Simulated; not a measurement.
# EuN, a composed functional: a self-consistent calculation at fixed positions

Program: an electronic-structure code (development build), plane waves with its own PAW datasets. The cell matches entry 9008631 of the Crystallography Open Database, at 0.982 times its volume per atom.

## Input

Lengths are in Å, energies in eV and positions fractional. Keys for the starting density, mixing and convergence are left out.

```yaml
crystal:
  lattice:
    - [0.0, 2.491822, 2.491822]
    - [2.491822, 0.0, 2.491822]
    - [2.491822, 2.491822, 0.0]
  atoms:
    - { symbol: Eu, position: [0.0, 0.0, 0.0] }
    - { symbol: "N", position: [0.5, 0.5, 0.5] }
kpoints:
  mp_grid: { grid: [6, 6, 6], shift: [0.0, 0.0, 0.0] }
magnetization:
  spin_polarized: false
scf:
  occupations: { method: fermi_dirac, width: 0.0421 }
  lower_state_search: standard
hamiltonian:
  pseudopotentials: { kind: paw }
  xc: { exchange: r2scan, correlation: pbe }
basis:
  ecutwfc: 500
```

## Result

- Free energy: -9160.1544 eV per cell, -4580.0772 eV per atom (its zero depends on the PAW datasets)
- Energy extrapolated to zero smearing: -9160.1539 eV per cell
- Valence electrons: 22
- k-points at the start of the run: 112 (the crystal's symmetry wasn't imposed)
- Spin: not polarised

Electrons near each atom are the smooth valence density's integral over a sphere (radii in Å: Eu 1.40, N 1.02). The spheres may overlap, only waves up to 11 Å⁻¹ are summed, and the values aren't ionic charges.

| Atom | Electrons |
|---|---|
| Eu 1 | 14.79 |
| N 2 | 4.86 |

Long-wave Fourier components of the smooth valence density, as its integral over the cell times exp(-iG·r), in electrons:

| h k l | d, Å | Re | Im |
|---|---|---|---|
| 0 0 1 | 2.877 | 5.79 | 0.00 |
| 0 1 0 | 2.877 | 5.79 | 0.00 |
| 1 0 0 | 2.877 | 5.79 | 0.00 |
| 1 1 1 | 2.877 | 5.79 | 0.00 |
| 0 1 1 | 2.492 | 10.9 | 0.00 |
| 1 0 1 | 2.492 | 10.9 | 0.00 |
| 1 1 0 | 2.492 | 10.9 | 0.00 |
| 0 1 -1 | 1.762 | 6.09 | 0.00 |
| 1 0 -1 | 1.762 | 6.09 | 0.00 |
| 1 1 2 | 1.762 | 6.09 | 0.00 |
| 1 -1 0 | 1.762 | 6.09 | 0.00 |
| 1 2 1 | 1.762 | 6.09 | 0.00 |
| 2 1 1 | 1.762 | 6.09 | 0.00 |
| 0 1 2 | 1.503 | 2.21 | 0.00 |

This state isn't known to be the ground state.
